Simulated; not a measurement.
# PdSe2, a composed functional: a self-consistent calculation at fixed positions

Program: an electronic-structure code (development build), plane waves with its own PAW datasets. The cell is a known structure type with other elements put in, at an estimated volume. It was generated, and needn't be a real material.

## Input

Lengths are in Å, energies in eV and positions fractional. Keys for the starting density, mixing and convergence are left out.

```yaml
crystal:
  lattice:
    - [3.579339, 0.0, 0.0]
    - [-1.789669, 3.099802, 0.0]
    - [0.0, 0.0, 5.39713]
  atoms:
    - { symbol: Pd, position: [0.0, 0.0, 0.0] }
    - { symbol: Se, position: [0.6667, 0.3333, 0.7299] }
    - { symbol: Se, position: [0.3333, 0.6667, 0.2701] }
kpoints:
  mp_grid: { grid: [6, 6, 4], shift: [0.0, 0.0, 0.5] }
magnetization:
  spin_polarized: false
scf:
  occupations: { method: fermi_dirac }
  lower_state_search: "off"
hamiltonian:
  pseudopotentials: { kind: paw }
  xc:
    exchange: { pbe: { weight: 1.0, kappa: 0.733, mu: 0.2793 } }
    correlation: { pbe: { weight: 1.0, beta: 0.0772 } }
basis:
  ecutwfc: 420
```

## Result

- Free energy: -18000.9533 eV per cell, -6000.3178 eV per atom (its zero depends on the PAW datasets)
- Energy extrapolated to zero smearing: -18000.9294 eV per cell
- Valence electrons: 50
- k-points at the start of the run: 42
- Spin: not polarised

Electrons near each atom are the smooth valence density's integral over a sphere (radii in Å: Pd 1.40, Se 1.40). The spheres may overlap, only waves up to 11 Å⁻¹ are summed, and the values aren't ionic charges.

| Atom | Electrons |
|---|---|
| Pd 1 | 17.45 |
| Se 2 | 14.99 |
| Se 3 | 14.99 |

Long-wave Fourier components of the smooth valence density, as the integral over the cell of the density times exp(-iG·r), in electrons:

| h k l | d, Å | Re | Im |
|---|---|---|---|
| 0 0 1 | 5.397 | 12.0 | 0.00 |
| 0 1 0 | 3.100 | 0.84 | 0.00 |
| 1 0 0 | 3.100 | 0.84 | 0.00 |
| 1 -1 0 | 3.100 | 0.83 | 0.00 |
| 0 0 2 | 2.699 | -8.94 | 0.00 |
| 0 1 1 | 2.688 | 29.1 | 0.00 |
| 0 1 -1 | 2.688 | -5.46 | 0.00 |
| 1 0 1 | 2.688 | -5.46 | 0.00 |
| 1 0 -1 | 2.688 | 29.1 | 0.00 |
| 1 -1 1 | 2.688 | 29.0 | 0.00 |
| 1 -1 -1 | 2.688 | -5.46 | 0.00 |
| 0 1 2 | 2.035 | 11.8 | 0.00 |
| 0 1 -2 | 2.035 | 18.7 | 0.00 |
| 1 0 2 | 2.035 | 18.7 | 0.00 |

This state isn't known to be the ground state.
